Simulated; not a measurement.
# O2Gd2H2, a composed functional: a self-consistent calculation at fixed positions

Program: an electronic-structure code (development build), plane waves with its own PAW datasets. The cell is a known structure type with other elements put in, at an estimated volume. It was generated, and needn't be a real material.

## Input

Lengths are in Å, energies in eV and positions fractional. Keys for the starting density, mixing and convergence are left out.

```yaml
crystal:
  lattice:
    - [3.660332, 0.0, 0.0]
    - [0.0, 3.653937, 0.0]
    - [1.466211, 0.0, 6.084412]
  atoms:
    - { symbol: O, position: [0.937, 0.25, 0.227] }
    - { symbol: O, position: [0.063, 0.75, 0.773] }
    - { symbol: Gd, position: [0.491, 0.25, 0.829] }
    - { symbol: Gd, position: [0.509, 0.75, 0.171] }
    - { symbol: H, position: [0.668, 0.25, 0.386] }
    - { symbol: H, position: [0.332, 0.75, 0.614] }
kpoints:
  mp_grid: { grid: [5, 5, 3], shift: [0.5, 0.5, 0.5] }
magnetization:
  spin_polarized: false
scf:
  occupations: { method: fermi_dirac }
hamiltonian:
  pseudopotentials: { kind: paw }
  xc: { exchange: r2scan, correlation: pbesol }
total_charge: 1
basis:
  ecutwfc: 500
```

## Result

- Free energy: -19884.4001 eV per cell, -3314.0667 eV per atom (its zero depends on the PAW datasets)
- Energy extrapolated to zero smearing: -19884.3261 eV per cell
- Valence electrons: 49
- k-points at the start of the run: 24
- Spin: not polarised

Electrons near each atom are the smooth valence density's integral over a sphere (radii in Å: O 0.95, Gd 1.40, H 0.66). The spheres may overlap, only waves up to 11 Å⁻¹ are summed, and the values aren't ionic charges.

| Atom | Electrons |
|---|---|
| O 1 | 5.63 |
| O 2 | 5.63 |
| Gd 3 | 15.84 |
| Gd 4 | 15.84 |
| H 5 | 0.65 |
| H 6 | 0.65 |

Long-wave Fourier components of the smooth valence density, as its integral over the cell times exp(-iG·r), in electrons:

| h k l | d, Å | Re | Im |
|---|---|---|---|
| 0 0 1 | 6.084 | 14.9 | 0.00 |
| 1 0 0 | 3.558 | -15.5 | 0.00 |
| 1 0 1 | 3.443 | -3.87 | 0.00 |
| 0 1 1 | 3.132 | 9.28 | 0.00 |
| 0 1 -1 | 3.132 | -9.28 | 0.00 |
| 0 0 2 | 3.042 | -20.0 | 0.00 |
| 1 0 -1 | 2.799 | -12.9 | 0.00 |
| 1 0 2 | 2.638 | 3.81 | 0.00 |
| 1 1 0 | 2.549 | 2.81 | 0.00 |
| 1 -1 0 | 2.549 | -2.81 | 0.00 |
| 1 1 1 | 2.506 | -23.1 | 0.00 |
| 1 -1 1 | 2.506 | 23.1 | 0.00 |
| 0 1 2 | 2.338 | 12.7 | 0.00 |
| 0 1 -2 | 2.338 | -12.7 | 0.00 |

This state isn't known to be the ground state.
